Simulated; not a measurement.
# Li6YRb2Na, PBE: a self-consistent calculation at fixed positions

Program: an electronic-structure code (development build), plane waves with its own PAW datasets. The cell is disordered. It was generated, and needn't be a real material.

## Input

Lengths are in Å, energies in eV and positions fractional. Keys for the starting density, mixing and convergence are left out.

```yaml
crystal:
  lattice:
    - [5.967706, 0.935861, -0.637359]
    - [-0.026251, 6.418857, -0.172873]
    - [0.687394, -0.292229, 5.364248]
  atoms:
    - { symbol: Li, position: [0.299362, 0.581039, 0.711754] }
    - { symbol: Li, position: [0.531392, 0.685743, 0.082133] }
    - { symbol: Li, position: [0.948855, 0.632107, 0.956589] }
    - { symbol: Li, position: [0.880396, 0.89491, 0.296284] }
    - { symbol: Li, position: [0.694519, 0.117347, 0.877814] }
    - { symbol: Li, position: [0.202371, 0.630678, 0.291907] }
    - { symbol: "Y", position: [0.148534, 0.222194, 0.842651] }
    - { symbol: Rb, position: [0.420733, 0.107762, 0.327373] }
    - { symbol: Rb, position: [0.875846, 0.35112, 0.356639] }
    - { symbol: Na, position: [0.648388, 0.760437, 0.642364] }
kpoints:
  mp_grid: { grid: [3, 3, 4], shift: [0.5, 0.0, 0.0] }
magnetization:
  spin_polarized: false
scf:
  occupations: { method: fermi_dirac }
  lower_state_search: "off"
hamiltonian:
  pseudopotentials: { kind: paw }
  xc: pbe
basis:
  ecutwfc: 420
```

## Result

- Free energy: -13090.0701 eV per cell, -1309.0070 eV per atom (its zero depends on the PAW datasets)
- Energy extrapolated to zero smearing: -13089.9554 eV per cell
- Valence electrons: 56
- k-points at the start of the run: 19
- Spin: not polarised

Electrons near each atom are the smooth valence density's integral over a sphere (radii in Å: Li 1.40, Y 1.40, Rb 1.40, Na 1.40). The spheres may overlap, only waves up to 11 Å⁻¹ are summed, and the values aren't ionic charges.

| Atom | Electrons |
|---|---|
| Li 1 | 2.74 |
| Li 2 | 2.68 |
| Li 3 | 2.84 |
| Li 4 | 2.71 |
| Li 5 | 2.67 |
| Li 6 | 2.74 |
| Y 7 | 8.95 |
| Rb 8 | 7.59 |
| Rb 9 | 7.60 |
| Na 10 | 8.47 |

Long-wave Fourier components of the smooth valence density, as its integral over the cell times exp(-iG·r), in electrons:

| h k l | d, Å | Re | Im |
|---|---|---|---|
| 0 1 0 | 6.323 | 0.53 | -3.67 |
| 1 0 0 | 6.001 | 0.14 | 1.61 |
| 0 0 1 | 5.396 | -3.25 | 0.89 |
| 1 1 0 | 4.733 | -14.5 | -7.82 |
| 0 1 -1 | 4.287 | 3.00 | -1.98 |
| 1 0 1 | 4.064 | 4.82 | -5.27 |
| 1 -1 0 | 4.052 | 2.37 | 7.67 |
| 1 0 -1 | 3.963 | 3.22 | -4.29 |
| 0 1 1 | 3.945 | -3.45 | -3.47 |
| 1 1 -1 | 3.637 | -1.69 | 6.26 |
| 1 1 1 | 3.485 | 5.04 | -2.57 |
| 1 -1 1 | 3.356 | -6.88 | 10.9 |
| 0 2 0 | 3.162 | -12.0 | -7.57 |
| 1 -1 -1 | 3.135 | 10.5 | -10.7 |

This state isn't known to be the ground state.
